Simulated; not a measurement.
# Pt6B2Nd2, r2SCAN: a self-consistent calculation at fixed positions

Program: an electronic-structure code (development build), plane waves with its own PAW datasets. The cell is disordered. It was generated, and needn't be a real material.

## Input

Lengths are in Å, energies in eV and positions fractional. Keys for the starting density, mixing and convergence are left out.

```yaml
crystal:
  lattice:
    - [6.21897, 0.437402, 0.105873]
    - [0.680701, 4.837026, -0.587877]
    - [-0.411896, 1.442713, 5.242572]
  atoms:
    - { symbol: Pt, position: [0.10468, 0.369963, 0.557622] }
    - { symbol: Pt, position: [0.820137, 0.011725, 0.823492] }
    - { symbol: B, position: [0.380176, 0.974191, 0.931274] }
    - { symbol: B, position: [0.870166, 0.79403, 0.504727] }
    - { symbol: Pt, position: [0.687879, 0.463801, 0.5524] }
    - { symbol: Pt, position: [0.186063, 0.809702, 0.67313] }
    - { symbol: Pt, position: [0.247218, 0.664829, 0.219547] }
    - { symbol: Pt, position: [0.445921, 0.392178, 0.89043] }
    - { symbol: Nd, position: [0.481715, 0.061583, 0.365719] }
    - { symbol: Nd, position: [0.871759, 0.459273, 0.084178] }
kpoints:
  mp_grid: { grid: [3, 4, 4], shift: [0.0, 0.0, 0.0] }
magnetization:
  spin_polarized: false
scf:
  occupations: { method: tetrahedron }
  lower_state_search: standard
hamiltonian:
  pseudopotentials: { kind: paw }
  xc: r2scan
basis:
  ecutwfc: 500
```

## Result

- Free energy: -90220.8170 eV per cell, -9022.0817 eV per atom (its zero depends on the PAW datasets)
- Valence electrons: 142
- k-points at the start of the run: 26
- Spin: not polarised

Electrons near each atom are the smooth valence density's integral over a sphere (radii in Å: Pt 1.40, B 1.15, Nd 1.40). The spheres may overlap, only waves up to 11 Å⁻¹ are summed, and the values aren't ionic charges.

| Atom | Electrons |
|---|---|
| Pt 1 | 17.46 |
| Pt 2 | 17.34 |
| B 3 | 2.72 |
| B 4 | 2.95 |
| Pt 5 | 17.50 |
| Pt 6 | 17.59 |
| Pt 7 | 17.24 |
| Pt 8 | 17.46 |
| Nd 9 | 11.79 |
| Nd 10 | 11.69 |

Long-wave Fourier components of the smooth valence density, as its integral over the cell times exp(-iG·r), in electrons:

| h k l | d, Å | Re | Im |
|---|---|---|---|
| 1 0 0 | 6.088 | 1.21 | -9.34 |
| 0 0 1 | 5.390 | -12.4 | 19.7 |
| 0 1 0 | 4.764 | -20.7 | -1.85 |
| 1 1 0 | 4.211 | 18.3 | 12.5 |
| 1 0 -1 | 4.184 | 2.37 | -1.96 |
| 1 0 1 | 3.902 | -14.5 | 11.0 |
| 0 1 1 | 3.861 | 10.8 | 8.07 |
| 1 1 1 | 3.457 | 2.70 | 30.5 |
| 1 -1 0 | 3.416 | -15.5 | -4.39 |
| 0 1 -1 | 3.336 | -2.77 | -6.86 |
| 1 1 -1 | 3.196 | 16.6 | 0.86 |
| 1 -1 -1 | 3.094 | 6.59 | -14.5 |
| 2 0 0 | 3.044 | -16.0 | -0.35 |
| 2 1 0 | 2.855 | 4.65 | -11.4 |

This state isn't known to be the ground state.
